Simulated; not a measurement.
# F6AsK, PBE: a self-consistent calculation at fixed positions

Program: an electronic-structure code (development build), plane waves with its own PAW datasets. The cell matches entry 2310854 of the Crystallography Open Database, at 1.041 times its volume per atom.

## Input

Lengths are in Å, energies in eV and positions fractional. Keys for the starting density, mixing and convergence are left out.

```yaml
crystal:
  lattice:
    - [3.72548, 2.150908, 2.444132]
    - [-3.72548, 2.150908, 2.444132]
    - [0.0, -4.301815, 2.444132]
  atoms:
    - { symbol: F, position: [0.269, 0.269, 0.918] }
    - { symbol: F, position: [0.918, 0.269, 0.269] }
    - { symbol: F, position: [0.269, 0.918, 0.269] }
    - { symbol: F, position: [0.731, 0.731, 0.082] }
    - { symbol: F, position: [0.082, 0.731, 0.731] }
    - { symbol: F, position: [0.731, 0.082, 0.731] }
    - { symbol: As, position: [0.0, 0.0, 0.0] }
    - { symbol: K, position: [0.5, 0.5, 0.5] }
kpoints:
  mp_grid: { grid: [4, 4, 4], shift: [0.5, 0.5, 0.5] }
magnetization:
  spin_polarized: false
scf:
  occupations: { method: fermi_dirac }
  lower_state_search: "off"
hamiltonian:
  pseudopotentials: { kind: paw }
  xc: pbe
basis:
  ecutwfc: 420
```

## Result

- Free energy: -11245.9743 eV per cell, -1405.7468 eV per atom (its zero depends on the PAW datasets)
- Energy extrapolated to zero smearing: -11245.9743 eV per cell
- Valence electrons: 66
- k-points at the start of the run: 10
- Spin: not polarised

Electrons near each atom are the smooth valence density's integral over a sphere (radii in Å: F 0.96, As 1.40, K 1.40). The spheres may overlap, only waves up to 11 Å⁻¹ are summed, and the values aren't ionic charges.

| Atom | Electrons |
|---|---|
| F 1 | 6.66 |
| F 2 | 6.66 |
| F 3 | 6.66 |
| F 4 | 6.66 |
| F 5 | 6.66 |
| F 6 | 6.66 |
| As 7 | 15.20 |
| K 8 | 7.80 |

Long-wave Fourier components of the smooth valence density, as its integral over the cell times exp(-iG·r), in electrons:

| h k l | d, Å | Re | Im |
|---|---|---|---|
| 0 0 1 | 4.844 | 13.3 | 0.00 |
| 1 0 0 | 4.844 | 13.3 | 0.00 |
| 0 1 0 | 4.844 | 13.3 | 0.00 |
| 1 0 -1 | 3.725 | 14.6 | 0.00 |
| 0 1 -1 | 3.725 | 14.6 | 0.00 |
| 1 -1 0 | 3.725 | 14.6 | 0.00 |
| 1 0 1 | 3.188 | 13.1 | 0.00 |
| 1 1 0 | 3.188 | 13.1 | 0.00 |
| 0 1 1 | 3.188 | 13.1 | 0.00 |
| 1 1 -1 | 2.953 | 15.4 | 0.00 |
| 1 -1 -1 | 2.953 | 15.4 | 0.00 |
| 1 -1 1 | 2.953 | 15.4 | 0.00 |
| 1 1 1 | 2.444 | -23.1 | 0.00 |
| 0 0 2 | 2.422 | -1.17 | 0.00 |

This state isn't known to be the ground state.
